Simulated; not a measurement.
# LaF2, PBE: a self-consistent calculation at fixed positions

Program: an electronic-structure code (development build), plane waves with its own PAW datasets. The cell is a known structure type with other elements put in, then strained and with its atoms displaced. It was generated, and needn't be a real material.

## Input

Lengths are in Å, energies in eV and positions fractional. Keys for the starting density, mixing and convergence are left out.

```yaml
crystal:
  lattice:
    - [0.007123, 2.799384, 2.821669]
    - [2.837902, 0.024637, 2.804156]
    - [2.860169, 2.804137, 0.00237]
  atoms:
    - { symbol: La, position: [0.988674, 0.001468, 0.995039] }
    - { symbol: F, position: [0.258765, 0.265591, 0.202352] }
    - { symbol: F, position: [0.691534, 0.76372, 0.738244] }
kpoints:
  mp_grid: { grid: [6, 6, 6], shift: [0.5, 0.5, 0.5] }
magnetization:
  spin_polarized: false
scf:
  occupations: { method: fermi_dirac, width: 0.0237 }
  lower_state_search: "off"
hamiltonian:
  pseudopotentials: { kind: paw }
  xc: pbe
basis:
  ecutwfc: 420
```

## Result

- Free energy: -7871.1772 eV per cell, -2623.7257 eV per atom (its zero depends on the PAW datasets)
- Energy extrapolated to zero smearing: -7871.1760 eV per cell
- Valence electrons: 25
- k-points at the start of the run: 108
- Spin: not polarised

Electrons near each atom are the smooth valence density's integral over a sphere (radii in Å: La 1.40, F 0.96). The spheres may overlap, only waves up to 11 Å⁻¹ are summed, and the values aren't ionic charges.

| Atom | Electrons |
|---|---|
| La 1 | 8.36 |
| F 2 | 6.78 |
| F 3 | 6.78 |

Long-wave Fourier components of the smooth valence density, as its integral over the cell times exp(-iG·r), in electrons:

| h k l | d, Å | Re | Im |
|---|---|---|---|
| 1 1 1 | 3.264 | 5.74 | 0.71 |
| 0 0 1 | 3.260 | 5.86 | 0.37 |
| 1 0 0 | 3.253 | 2.21 | -0.05 |
| 0 1 0 | 3.226 | 4.45 | -0.03 |
| 0 1 1 | 2.845 | -6.74 | -0.91 |
| 1 1 0 | 2.812 | -6.60 | -0.43 |
| 1 0 1 | 2.789 | -6.23 | -3.13 |
| 1 0 -1 | 2.005 | 9.12 | -0.17 |
| 1 1 2 | 2.002 | 8.75 | 3.61 |
| 1 2 1 | 1.994 | 9.31 | 1.38 |
| 2 1 1 | 1.987 | 8.36 | 3.25 |
| 1 -1 0 | 1.982 | 8.95 | 2.04 |
| 0 1 -1 | 1.973 | 8.93 | -2.23 |
| 0 1 2 | 1.717 | -0.73 | -0.37 |

This state isn't known to be the ground state.
